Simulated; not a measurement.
# O8P4H4, a composed functional: a self-consistent calculation at fixed positions

Program: an electronic-structure code (development build), plane waves with its own PAW datasets. The cell is a known structure type with other elements put in, at an estimated volume. It was generated, and needn't be a real material.

## Input

Lengths are in Å, energies in eV and positions fractional. Keys for the starting density, mixing and convergence are left out.

```yaml
crystal:
  lattice:
    - [5.916696, 0.0, 0.0]
    - [0.0, 6.678692, 0.0]
    - [-2.632655, 0.0, 5.445924]
  atoms:
    - { symbol: O, position: [0.32166, 0.60414, 0.17738] }
    - { symbol: O, position: [0.67834, 0.10414, 0.32262] }
    - { symbol: O, position: [0.67834, 0.39586, 0.82262] }
    - { symbol: O, position: [0.32166, 0.89586, 0.67738] }
    - { symbol: O, position: [0.16915, 0.39502, 0.79864] }
    - { symbol: O, position: [0.83085, 0.89502, 0.70136] }
    - { symbol: O, position: [0.83085, 0.60498, 0.20136] }
    - { symbol: O, position: [0.16915, 0.10498, 0.29864] }
    - { symbol: P, position: [0.3555, 0.50286, 0.9999] }
    - { symbol: P, position: [0.6445, 0.00286, 0.5001] }
    - { symbol: P, position: [0.6445, 0.49714, 0.0001] }
    - { symbol: P, position: [0.3555, 0.99714, 0.4999] }
    - { symbol: H, position: [0.997, 0.405, 0.812] }
    - { symbol: H, position: [0.003, 0.905, 0.688] }
    - { symbol: H, position: [0.003, 0.595, 0.188] }
    - { symbol: H, position: [0.997, 0.095, 0.312] }
kpoints:
  mp_grid: { grid: [4, 3, 4], shift: [0.5, 0.5, 0.5] }
magnetization:
  spin_polarized: false
scf:
  occupations: { method: fermi_dirac, width: 0.051 }
  lower_state_search: "off"
hamiltonian:
  pseudopotentials: { kind: paw }
  xc: { exchange: r2scan, correlation: pbesol }
basis:
  ecutwfc: 500
```

## Result

- Free energy: -7657.4653 eV per cell, -478.5916 eV per atom (its zero depends on the PAW datasets)
- Energy extrapolated to zero smearing: -7657.4653 eV per cell
- Valence electrons: 72
- k-points at the start of the run: 16
- Spin: not polarised

Electrons near each atom are the smooth valence density's integral over a sphere (radii in Å: O 0.95, P 1.39, H 0.66). The spheres may overlap, only waves up to 11 Å⁻¹ are summed, and the values aren't ionic charges.

| Atom | Electrons |
|---|---|
| O 1 | 6.09 |
| O 2 | 6.09 |
| O 3 | 6.09 |
| O 4 | 6.09 |
| O 5 | 6.13 |
| O 6 | 6.13 |
| O 7 | 6.13 |
| O 8 | 6.13 |
| P 9 | 9.56 |
| P 10 | 9.56 |
| P 11 | 9.56 |
| P 12 | 9.56 |
| H 13 | 0.81 |
| H 14 | 0.81 |
| H 15 | 0.81 |
| H 16 | 0.81 |

Long-wave Fourier components of the smooth valence density, as its integral over the cell times exp(-iG·r), in electrons:

| h k l | d, Å | Re | Im |
|---|---|---|---|
| 1 0 0 | 5.327 | -5.10 | 0.00 |
| 0 1 1 | 4.221 | -24.2 | 0.00 |
| 0 1 -1 | 4.221 | -24.2 | 0.00 |
| 1 1 0 | 4.165 | 0.72 | 0.00 |
| 1 -1 0 | 4.165 | -0.72 | 0.00 |
| 1 1 -1 | 4.037 | 7.05 | 0.00 |
| 1 -1 -1 | 4.037 | 7.05 | 0.00 |
| 0 2 0 | 3.339 | 18.7 | 0.00 |
| 1 0 -2 | 3.014 | -4.19 | 0.00 |
| 1 1 1 | 2.870 | 4.25 | 0.00 |
| 1 -1 1 | 2.870 | 4.25 | 0.00 |
| 0 2 1 | 2.847 | -32.6 | 0.00 |
| 0 2 -1 | 2.847 | 32.6 | 0.00 |
| 1 2 0 | 2.829 | -3.14 | 0.00 |

This state isn't known to be the ground state.
